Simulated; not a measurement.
# PrO3Ba, PBE +U with spin-orbit coupling: a self-consistent calculation at fixed positions

Program: an electronic-structure code (development build), plane waves with its own PAW datasets. The cell is a known structure type with other elements put in, at an estimated volume. It was generated, and needn't be a real material.

## Input

Lengths are in Å, energies in eV and positions fractional. Keys for the starting density, mixing and convergence are left out.

```yaml
crystal:
  lattice:
    - [4.42408103, 0.0, 0.0]
    - [0.0, 4.42408103, 0.0]
    - [0.0, 0.0, 4.42408103]
  atoms:
    - { symbol: Pr, position: [0.0, 0.0, 0.0] }
    - { symbol: O, position: [0.5, 0.0, 0.0] }
    - { symbol: O, position: [0.0, 0.5, 0.0] }
    - { symbol: O, position: [0.0, 0.0, 0.5] }
    - { symbol: Ba, position: [0.5, 0.5, 0.5] }
kpoints:
  mp_grid: { grid: [4, 4, 4], shift: [0.5, 0.5, 0.5] }
magnetization:
  noncollinear: true
  spin_orbit: true
scf:
  occupations: { method: fermi_dirac }
hamiltonian:
  pseudopotentials: { kind: paw_fr }
  xc: pbe
  hubbard:
    projectors: all-electron-ortho-atomic
    sites: [{ species: Pr, l: f, u: 5.43, j: 0.46 }]
    double_counting: amf
basis:
  ecutwfc: 420
```

## Result

- Free energy: -14606.4447 eV per cell, -2921.2889 eV per atom (its zero depends on the PAW datasets)
- Energy extrapolated to zero smearing: -14606.4063 eV per cell
- Valence electrons: 41
- k-points at the start of the run: 32 (the crystal's symmetry wasn't imposed)
- Spin: spinor wavefunctions, with every site's spin moment under 0.01 μB

Electrons near each atom are the smooth valence density's integral over a sphere (radii in Å: Pr 1.40, O 0.95, Ba 1.40). The spheres may overlap, only waves up to 11 Å⁻¹ are summed, and the values aren't ionic charges.

| Atom | Electrons |
|---|---|
| Pr 1 | 10.82 |
| O 2 | 5.63 |
| O 3 | 5.63 |
| O 4 | 5.66 |
| Ba 5 | 7.30 |

Eigenvalues of the Hubbard occupation matrices (spin and orbital together):

- Pr 1 4f: 0.01 0.01 0.03 0.03 0.03 0.03 0.04 0.04 0.08 0.08 0.12 0.12 0.74 0.74

Long-wave Fourier components of the smooth valence density, as the integral over the cell of the density times exp(-iG·r), in electrons:

| h k l | d, Å | Re | Im |
|---|---|---|---|
| 0 0 1 | 4.424 | 8.08 | 0.00 |
| 0 1 0 | 4.424 | 8.14 | 0.00 |
| 1 0 0 | 4.424 | 8.14 | 0.00 |
| 0 1 1 | 3.128 | 4.94 | 0.00 |
| 0 1 -1 | 3.128 | 4.94 | 0.00 |
| 1 0 1 | 3.128 | 4.94 | 0.00 |
| 1 0 -1 | 3.128 | 4.94 | 0.00 |
| 1 1 0 | 3.128 | 4.98 | 0.00 |
| 1 -1 0 | 3.128 | 4.98 | 0.00 |
| 1 1 1 | 2.554 | -10.1 | 0.00 |
| 1 1 -1 | 2.554 | -10.1 | 0.00 |
| 1 -1 1 | 2.554 | -10.1 | 0.00 |
| 1 -1 -1 | 2.554 | -10.1 | 0.00 |
| 0 0 2 | 2.212 | 15.0 | 0.00 |

A later search on this cell and these settings reached a lower state, so the state above isn't the ground state. An open f shell has many self-consistent states, and a run often ends in a higher one.
